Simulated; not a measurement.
# Mn2Li2O4, r2SCAN +U: a self-consistent calculation at fixed positions

Program: an electronic-structure code (development build), plane waves with its own PAW datasets. The cell is a known structure type with other elements put in, at an estimated volume. It was generated, and needn't be a real material.

## Input

Lengths are in Å, energies in eV and positions fractional. Keys for the starting density, mixing and convergence are left out.

```yaml
crystal:
  lattice:
    - [1.4949351, 2.58930691, 0.0]
    - [4.48480529, -2.58930691, 0.0]
    - [-1.4949351, 0.8631023, 4.71911319]
  atoms:
    - { symbol: Mn, position: [0.0, 0.0, 0.0], spin: 4.5 }
    - { symbol: Mn, position: [0.5, 0.5, 0.0], spin: -4.5 }
    - { symbol: Li, position: [0.0, 0.5, 0.5] }
    - { symbol: Li, position: [0.5, 0.0, 0.5] }
    - { symbol: O, position: [0.0, 0.25, 0.75] }
    - { symbol: O, position: [0.5, 0.75, 0.75] }
    - { symbol: O, position: [0.0, 0.75, 0.25] }
    - { symbol: O, position: [0.5, 0.25, 0.25] }
kpoints:
  mp_grid: { grid: [6, 4, 4], shift: [0.0, 0.5, 0.0] }
magnetization:
  spin_polarized: true
scf:
  occupations: { method: fermi_dirac }
hamiltonian:
  pseudopotentials: { kind: paw }
  xc: r2scan
  hubbard:
    projectors: all-electron-ortho-atomic
    sites: [{ species: Mn, l: d, u: 3.76, j: 0.49 }]
basis:
  ecutwfc: 500
```

## Result

- Free energy: -10496.0108 eV per cell, -1312.0013 eV per atom (its zero depends on the PAW datasets)
- Energy extrapolated to zero smearing: -10495.9775 eV per cell
- Valence electrons: 60
- k-points at the start of the run: 32
- Spin: collinear
- Total spin moment of the cell: about 0.0 μB

Electrons near each atom are the smooth valence density's integral over a sphere (radii in Å: Mn 1.40, Li 1.40, O 0.95). The spheres may overlap, only waves up to 11 Å⁻¹ are summed, and the values aren't ionic charges. The spin moments are the program's own, from other spheres that don't overlap.

| Atom | Electrons | Spin moment, μB |
|---|---|---|
| Mn 1 | 14.53 | 3.68 |
| Mn 2 | 14.53 | -3.68 |
| Li 3 | 3.48 | 0.00 |
| Li 4 | 3.48 | 0.00 |
| O 5 | 5.71 | -0.09 |
| O 6 | 5.71 | 0.09 |
| O 7 | 5.71 | -0.09 |
| O 8 | 5.71 | 0.09 |

Long-wave Fourier components of the smooth valence density, as the integral over the cell of the density times exp(-iG·r), in electrons:

| h k l | d, Å | Re | Im |
|---|---|---|---|
| 0 0 1 | 4.719 | 20.2 | 0.00 |
| 1 -1 0 | 2.547 | 15.0 | 0.00 |
| 1 1 0 | 2.547 | 15.0 | 0.00 |
| 0 2 -1 | 2.547 | 15.0 | 0.00 |
| 1 1 -1 | 2.432 | 5.84 | 0.00 |
| 1 -1 1 | 2.432 | 5.84 | 0.00 |
| 0 2 0 | 2.432 | 5.85 | 0.00 |
| 0 0 2 | 2.360 | 5.94 | 0.00 |
| 1 -1 -1 | 2.090 | 31.6 | 0.00 |
| 1 1 1 | 2.090 | 31.6 | 0.00 |
| 0 2 -2 | 2.090 | 31.8 | 0.00 |
| 1 1 -2 | 1.911 | 11.4 | 0.00 |
| 1 -1 2 | 1.911 | 11.4 | 0.00 |
| 0 2 1 | 1.911 | 11.4 | 0.00 |

This state isn't known to be the ground state.
